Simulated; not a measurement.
# Sc16Hg16, r2SCAN: a self-consistent calculation at fixed positions

Program: an electronic-structure code (development build), plane waves with its own PAW datasets. The cell is a crystal's, with a point defect. It was generated, and needn't be a real material.

## Input

Lengths are in Å, energies in eV and positions fractional. Keys for the starting density, mixing and convergence are left out.

```yaml
crystal:
  lattice:
    - [0.052979, -0.038817, -6.811039]
    - [-0.01661, 6.894816, 0.038817]
    - [13.53094, -0.033221, -0.105957]
  atoms:
    - { symbol: Sc, position: [0.760987, 0.243506, 0.376311] }
    - { symbol: Sc, position: [0.776004, 0.757437, 0.374971] }
    - { symbol: Hg, position: [0.765349, 0.25191, 0.625674] }
    - { symbol: Sc, position: [0.769237, 0.744707, 0.63705] }
    - { symbol: Sc, position: [0.736008, 0.262426, 0.879326] }
    - { symbol: Sc, position: [0.284983, 0.249721, 0.873093] }
    - { symbol: Sc, position: [0.751529, 0.718143, 0.877976] }
    - { symbol: Sc, position: [0.262285, 0.772462, 0.877001] }
    - { symbol: Sc, position: [0.726834, 0.248849, 0.123877] }
    - { symbol: Sc, position: [0.231355, 0.265007, 0.126937] }
    - { symbol: Sc, position: [0.728672, 0.747311, 0.120404] }
    - { symbol: Sc, position: [0.229438, 0.752432, 0.128938] }
    - { symbol: Sc, position: [0.245693, 0.239162, 0.365064] }
    - { symbol: Sc, position: [0.249636, 0.723948, 0.368769] }
    - { symbol: Sc, position: [0.21752, 0.249138, 0.626697] }
    - { symbol: Sc, position: [0.241469, 0.744486, 0.617713] }
    - { symbol: Hg, position: [0.002738, 0.996243, 0.999907] }
    - { symbol: Hg, position: [0.015315, 0.508619, 0.993943] }
    - { symbol: Hg, position: [0.983798, 0.99786, 0.242153] }
    - { symbol: Hg, position: [0.985496, 0.506419, 0.258344] }
    - { symbol: Hg, position: [0.985812, 0.008317, 0.496569] }
    - { symbol: Hg, position: [0.514499, 0.943796, 0.495969] }
    - { symbol: Hg, position: [0.011128, 0.510262, 0.493933] }
    - { symbol: Sc, position: [0.484214, 0.507251, 0.506605] }
    - { symbol: Hg, position: [0.012472, 0.032964, 0.748742] }
    - { symbol: Hg, position: [0.529275, 0.996968, 0.75236] }
    - { symbol: Hg, position: [0.015409, 0.511812, 0.743796] }
    - { symbol: Hg, position: [0.498102, 0.48452, 0.744683] }
    - { symbol: Hg, position: [0.496685, 0.011523, 0.017688] }
    - { symbol: Hg, position: [0.501478, 0.511558, 0.006957] }
    - { symbol: Hg, position: [0.514123, 0.030999, 0.2388] }
    - { symbol: Hg, position: [0.496761, 0.494448, 0.270838] }
kpoints:
  mp_grid: { grid: [3, 3, 2], shift: [0.5, 0.0, 0.5] }
magnetization:
  spin_polarized: false
scf:
  occupations: { method: cold, width: 0.0919 }
  lower_state_search: "off"
hamiltonian:
  pseudopotentials: { kind: paw }
  xc: r2scan
basis:
  ecutwfc: 500
```

## Result

- Free energy: -255504.4792 eV per cell, -7984.5150 eV per atom (its zero depends on the PAW datasets)
- Energy extrapolated to zero smearing: -255504.4675 eV per cell
- Valence electrons: 496
- k-points at the start of the run: 9
- Spin: not polarised

Electrons near each atom are the smooth valence density's integral over a sphere (radii in Å: Sc 1.40, Hg 1.40). The spheres may overlap, only waves up to 11 Å⁻¹ are summed, and the values aren't ionic charges.

| Atom | Electrons |
|---|---|
| Sc 1 | 9.55 |
| Sc 2 | 9.64 |
| Hg 3 | 18.73 |
| Sc 4 | 9.56 |
| Sc 5 | 9.51 |
| Sc 6 | 9.53 |
| Sc 7 | 9.52 |
| Sc 8 | 9.47 |
| Sc 9 | 9.63 |
| Sc 10 | 9.52 |
| Sc 11 | 9.55 |
| Sc 12 | 9.52 |
| Sc 13 | 9.54 |
| Sc 14 | 9.64 |
| Sc 15 | 9.61 |
| Sc 16 | 9.60 |
| Hg 17 | 18.80 |
| Hg 18 | 18.84 |
| Hg 19 | 18.88 |
| Hg 20 | 18.90 |
| Hg 21 | 18.86 |
| Hg 22 | 18.80 |
| Hg 23 | 18.88 |
| Sc 24 | 9.63 |
| Hg 25 | 18.84 |
| Hg 26 | 18.80 |
| Hg 27 | 18.86 |
| Hg 28 | 18.85 |
| Hg 29 | 18.89 |
| Hg 30 | 18.91 |
| Hg 31 | 18.88 |
| Hg 32 | 18.88 |

Long-wave Fourier components of the smooth valence density, as its integral over the cell times exp(-iG·r), in electrons:

| h k l | d, Å | Re | Im |
|---|---|---|---|
| 0 0 1 | 13.530 | 1.38 | 2.32 |
| 0 1 0 | 6.894 | 3.72 | -7.40 |
| 1 0 0 | 6.810 | 12.4 | 12.0 |
| 0 0 2 | 6.765 | -9.86 | -10.4 |
| 0 1 -1 | 6.155 | -8.07 | 3.56 |
| 0 1 1 | 6.131 | 5.11 | -2.77 |
| 1 0 1 | 6.121 | -18.9 | -5.53 |
| 1 0 -1 | 6.045 | -12.7 | -9.98 |
| 1 -1 0 | 4.872 | -14.5 | 9.41 |
| 0 1 -2 | 4.840 | 15.4 | 23.9 |
| 1 0 2 | 4.837 | 14.9 | -3.55 |
| 1 1 0 | 4.818 | 1.36 | 9.71 |
| 0 1 2 | 4.817 | -1.94 | 4.94 |
| 1 0 -2 | 4.762 | -0.37 | -3.37 |

This state isn't known to be the ground state.
